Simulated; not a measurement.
# F6AgSn, HSE06: a self-consistent calculation at fixed positions

Program: an electronic-structure code (development build), plane waves with its own PAW datasets. The cell is strained, with displaced atoms. It was generated, and needn't be a real material.

## Input

Lengths are in Å, energies in eV and positions fractional. Keys for the starting density, mixing and convergence are left out.

```yaml
crystal:
  lattice:
    - [4.924526, 0.054139, 0.079625]
    - [-2.345332, 4.485968, -0.116]
    - [0.111781, -2.772818, 5.120626]
  atoms:
    - { symbol: F, position: [0.209303, 0.869428, 0.727901] }
    - { symbol: F, position: [0.777658, 0.119775, 0.274043] }
    - { symbol: F, position: [0.555952, 0.45764, 0.70355] }
    - { symbol: F, position: [0.411902, 0.526066, 0.243902] }
    - { symbol: F, position: [0.897806, 0.172661, 0.712756] }
    - { symbol: F, position: [0.117706, 0.860259, 0.241414] }
    - { symbol: Ag, position: [0.014098, 0.024304, 0.998551] }
    - { symbol: Sn, position: [0.538772, 0.056072, 0.581037] }
kpoints:
  mp_grid: { grid: [3, 3, 2], shift: [0, 0, 0] }
magnetization:
  spin_polarized: false
scf:
  occupations: { method: fermi_dirac }
hamiltonian:
  pseudopotentials: { kind: paw }
  xc: hse06
basis:
  ecutwfc: 420
```

## Result

The hybrid ran on the mesh above. Its free energy and density were then corrected to a 4×5×4 mesh, by adding the change that a PBE run showed between the two meshes.

- Free energy: -18465.1549 eV per cell, -2308.1444 eV per atom (its zero depends on the PAW datasets)
- Valence electrons: 75
- k-points at the start of the run: 10
- Spin: not polarised

Electrons near each atom are the smooth valence density's integral over a sphere (radii in Å: F 0.96, Ag 1.40, Sn 1.40). The spheres may overlap, only waves up to 11 Å⁻¹ are summed, and the values aren't ionic charges.

| Atom | Electrons |
|---|---|
| F 1 | 6.87 |
| F 2 | 6.75 |
| F 3 | 6.84 |
| F 4 | 6.70 |
| F 5 | 6.95 |
| F 6 | 6.68 |
| Ag 7 | 18.31 |
| Sn 8 | 13.60 |

Long-wave Fourier components of the smooth valence density, as its integral over the cell times exp(-iG·r), in electrons:

| h k l | d, Å | Re | Im |
|---|---|---|---|
| 0 0 1 | 5.069 | 1.91 | 4.63 |
| 0 1 -1 | 4.291 | 0.69 | -0.78 |
| 1 0 0 | 4.280 | 6.43 | -0.47 |
| 1 -1 0 | 4.063 | 6.97 | 0.27 |
| 0 1 0 | 3.929 | 26.6 | -6.47 |
| 1 -1 1 | 3.765 | 28.2 | -3.53 |
| 1 0 -1 | 3.700 | 24.3 | -1.30 |
| 1 0 1 | 2.962 | 17.3 | -7.68 |
| 0 1 -2 | 2.867 | 15.0 | 1.00 |
| 1 -1 -1 | 2.790 | 13.1 | 4.87 |
| 1 1 -1 | 2.606 | 4.24 | -2.88 |
| 0 1 1 | 2.556 | 9.47 | 4.72 |
| 0 0 2 | 2.535 | -13.3 | -11.5 |
| 1 -2 1 | 2.526 | 10.7 | -0.29 |

This state isn't known to be the ground state.
